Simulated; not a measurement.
# Hf3ZrAu2, r2SCAN: a self-consistent calculation at fixed positions

Program: an electronic-structure code (development build), plane waves with its own PAW datasets. The cell is a crystal's, with a point defect. It was generated, and needn't be a real material.

## Input

Lengths are in Å, energies in eV and positions fractional. Keys for the starting density, mixing and convergence are left out.

```yaml
crystal:
  lattice:
    - [-0.00973, 6.286818, 0.008576]
    - [3.143408, -0.004865, -0.002039]
    - [1.572934, 1.561571, -5.61319]
  atoms:
    - { symbol: Hf, position: [0.221189, 0.419356, 0.281786] }
    - { symbol: Hf, position: [0.630387, 0.352789, 0.33282] }
    - { symbol: Hf, position: [0.326957, 0.737016, 0.61784] }
    - { symbol: Zr, position: [0.851634, 0.668305, 0.603801] }
    - { symbol: Au, position: [0.0222, 0.962193, 0.970762] }
    - { symbol: Au, position: [0.529079, 0.903933, 0.040889] }
kpoints:
  mp_grid: { grid: [3, 6, 3], shift: [0.0, 0.0, 0.5] }
magnetization:
  spin_polarized: false
scf:
  occupations: { method: fermi_dirac }
  lower_state_search: "off"
hamiltonian:
  pseudopotentials: { kind: paw }
  xc: r2scan
basis:
  ecutwfc: 500
```

## Result

- Free energy: -77718.8933 eV per cell, -12953.1489 eV per atom (its zero depends on the PAW datasets)
- Energy extrapolated to zero smearing: -77718.8420 eV per cell
- Valence electrons: 128
- k-points at the start of the run: 28
- Spin: not polarised

Electrons near each atom are the smooth valence density's integral over a sphere (radii in Å: Hf 1.40, Zr 1.40, Au 1.40). The spheres may overlap, only waves up to 11 Å⁻¹ are summed, and the values aren't ionic charges.

| Atom | Electrons |
|---|---|
| Hf 1 | 24.58 |
| Hf 2 | 24.71 |
| Hf 3 | 24.40 |
| Zr 4 | 10.18 |
| Au 5 | 18.01 |
| Au 6 | 18.41 |

Long-wave Fourier components of the smooth valence density, as its integral over the cell times exp(-iG·r), in electrons:

| h k l | d, Å | Re | Im |
|---|---|---|---|
| 1 0 0 | 6.058 | -16.5 | -17.8 |
| 0 0 1 | 5.614 | -8.54 | -22.2 |
| 1 0 1 | 4.808 | 13.0 | 17.7 |
| 1 0 -1 | 3.659 | 6.97 | -5.13 |
| 2 0 0 | 3.029 | -6.79 | -11.1 |
| 0 1 1 | 3.028 | -1.80 | 22.0 |
| 0 1 0 | 3.026 | -8.98 | 9.69 |
| 2 0 1 | 3.025 | -0.43 | -3.92 |
| 1 0 2 | 2.854 | -9.14 | 14.4 |
| 0 0 2 | 2.807 | -0.75 | -2.40 |
| 1 -1 0 | 2.792 | -6.81 | 6.99 |
| 1 1 1 | 2.786 | 4.61 | 5.01 |
| 1 -1 -1 | 2.637 | 10.2 | 12.3 |
| 1 1 0 | 2.629 | 16.2 | 5.12 |

This state isn't known to be the ground state.
